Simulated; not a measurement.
# Mo2Ru2O8, PBE: a self-consistent calculation at fixed positions

Program: an electronic-structure code (development build), plane waves with its own PAW datasets. The cell is a known structure type with other elements put in, then strained and with its atoms displaced. It was generated, and needn't be a real material.

## Input

Lengths are in Å, energies in eV and positions fractional. Keys for the starting density, mixing and convergence are left out.

```yaml
crystal:
  lattice:
    - [4.666116, 0.048124, 0.113629]
    - [0.058724, 5.75956, -0.150337]
    - [0.075108, -0.130427, 5.115823]
  atoms:
    - { symbol: Mo, position: [0.003572, 0.190692, 0.245018] }
    - { symbol: Mo, position: [0.000613, 0.810756, 0.750755] }
    - { symbol: Ru, position: [0.504384, 0.679904, 0.247931] }
    - { symbol: Ru, position: [0.499913, 0.325742, 0.752662] }
    - { symbol: O, position: [0.22111, 0.892757, 0.059559] }
    - { symbol: O, position: [0.772226, 0.893065, 0.442429] }
    - { symbol: O, position: [0.790213, 0.108969, 0.938313] }
    - { symbol: O, position: [0.211574, 0.101942, 0.55803] }
    - { symbol: O, position: [0.256457, 0.378702, 0.104286] }
    - { symbol: O, position: [0.744896, 0.372236, 0.394591] }
    - { symbol: O, position: [0.750358, 0.619743, 0.894222] }
    - { symbol: O, position: [0.2725, 0.620147, 0.604328] }
kpoints:
  mp_grid: { grid: [4, 3, 4], shift: [0.5, 0.5, 0.5] }
magnetization:
  spin_polarized: false
scf:
  occupations: { method: fermi_dirac }
  lower_state_search: "off"
hamiltonian:
  pseudopotentials: { kind: paw }
  xc: pbe
basis:
  ecutwfc: 420
```

## Result

- Free energy: -26204.6309 eV per cell, -2183.7192 eV per atom (its zero depends on the PAW datasets)
- Energy extrapolated to zero smearing: -26204.5218 eV per cell
- Valence electrons: 108
- k-points at the start of the run: 24
- Spin: not polarised

Electrons near each atom are the smooth valence density's integral over a sphere (radii in Å: Mo 1.40, Ru 1.40, O 0.95). The spheres may overlap, only waves up to 11 Å⁻¹ are summed, and the values aren't ionic charges.

| Atom | Electrons |
|---|---|
| Mo 1 | 13.97 |
| Mo 2 | 13.72 |
| Ru 3 | 15.07 |
| Ru 4 | 15.02 |
| O 5 | 5.71 |
| O 6 | 5.67 |
| O 7 | 5.72 |
| O 8 | 5.67 |
| O 9 | 5.77 |
| O 10 | 5.82 |
| O 11 | 5.76 |
| O 12 | 5.77 |

Long-wave Fourier components of the smooth valence density, as its integral over the cell times exp(-iG·r), in electrons:

| h k l | d, Å | Re | Im |
|---|---|---|---|
| 0 1 0 | 5.753 | -2.02 | 0.04 |
| 0 0 1 | 5.107 | 0.70 | 0.11 |
| 1 0 0 | 4.663 | -1.24 | 0.12 |
| 0 1 -1 | 3.922 | 0.32 | 0.00 |
| 0 1 1 | 3.724 | -0.95 | -0.67 |
| 1 1 0 | 3.662 | 20.0 | -1.13 |
| 1 -1 0 | 3.584 | 20.1 | 0.68 |
| 1 0 1 | 3.514 | 0.70 | -0.09 |
| 1 0 -1 | 3.377 | 0.75 | -0.33 |
| 1 -1 1 | 3.025 | 29.7 | -0.09 |
| 1 1 -1 | 2.979 | 30.1 | -1.04 |
| 1 1 1 | 2.973 | -29.4 | 1.15 |
| 0 2 0 | 2.876 | -17.2 | 0.57 |
| 1 -1 -1 | 2.850 | -28.6 | -0.81 |

This state isn't known to be the ground state.
